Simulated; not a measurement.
# AlMn3N, PBE: a self-consistent calculation at fixed positions

Program: an electronic-structure code (development build), plane waves with its own PAW datasets. The cell is a known structure type with other elements put in, at an estimated volume. It was generated, and needn't be a real material.

## Input

Lengths are in Å, energies in eV and positions fractional. Keys for the starting density, mixing and convergence are left out.

```yaml
crystal:
  lattice:
    - [3.968884, 0.0, 0.0]
    - [0.0, 3.968884, 0.0]
    - [0.0, 0.0, 3.968884]
  atoms:
    - { symbol: Al, position: [0.0, 0.0, 0.0] }
    - { symbol: Mn, position: [0.0, 0.5, 0.5] }
    - { symbol: Mn, position: [0.5, 0.0, 0.5] }
    - { symbol: Mn, position: [0.5, 0.5, 0.0] }
    - { symbol: "N", position: [0.5, 0.5, 0.5] }
kpoints:
  mp_grid: { grid: [5, 5, 5], shift: [0.5, 0.5, 0.5] }
magnetization:
  spin_polarized: false
scf:
  occupations: { method: fermi_dirac }
  lower_state_search: "off"
hamiltonian:
  pseudopotentials: { kind: paw }
  xc: pbe
basis:
  ecutwfc: 420
```

## Result

- Free energy: -12618.6429 eV per cell, -2523.7286 eV per atom (its zero depends on the PAW datasets)
- Energy extrapolated to zero smearing: -12618.4859 eV per cell
- Valence electrons: 53
- k-points at the start of the run: 10
- Spin: not polarised

Electrons near each atom are the smooth valence density's integral over a sphere (radii in Å: Al 1.40, Mn 1.40, N 1.02). The spheres may overlap, only waves up to 11 Å⁻¹ are summed, and the values aren't ionic charges.

| Atom | Electrons |
|---|---|
| Al 1 | 2.08 |
| Mn 2 | 14.82 |
| Mn 3 | 14.82 |
| Mn 4 | 14.82 |
| N 5 | 5.05 |

Long-wave Fourier components of the smooth valence density, as its integral over the cell times exp(-iG·r), in electrons:

| h k l | d, Å | Re | Im |
|---|---|---|---|
| 0 0 1 | 3.969 | -14.7 | 0.00 |
| 0 1 0 | 3.969 | -14.7 | 0.00 |
| 1 0 0 | 3.969 | -14.7 | 0.00 |
| 0 1 1 | 2.806 | -6.54 | 0.00 |
| 0 1 -1 | 2.806 | -6.54 | 0.00 |
| 1 0 1 | 2.806 | -6.54 | 0.00 |
| 1 0 -1 | 2.806 | -6.54 | 0.00 |
| 1 1 0 | 2.806 | -6.54 | 0.00 |
| 1 -1 0 | 2.806 | -6.54 | 0.00 |
| 1 1 1 | 2.291 | 22.9 | 0.00 |
| 1 1 -1 | 2.291 | 22.9 | 0.00 |
| 1 -1 1 | 2.291 | 22.9 | 0.00 |
| 1 -1 -1 | 2.291 | 22.9 | 0.00 |
| 0 0 2 | 1.984 | 24.1 | 0.00 |

This state isn't known to be the ground state.
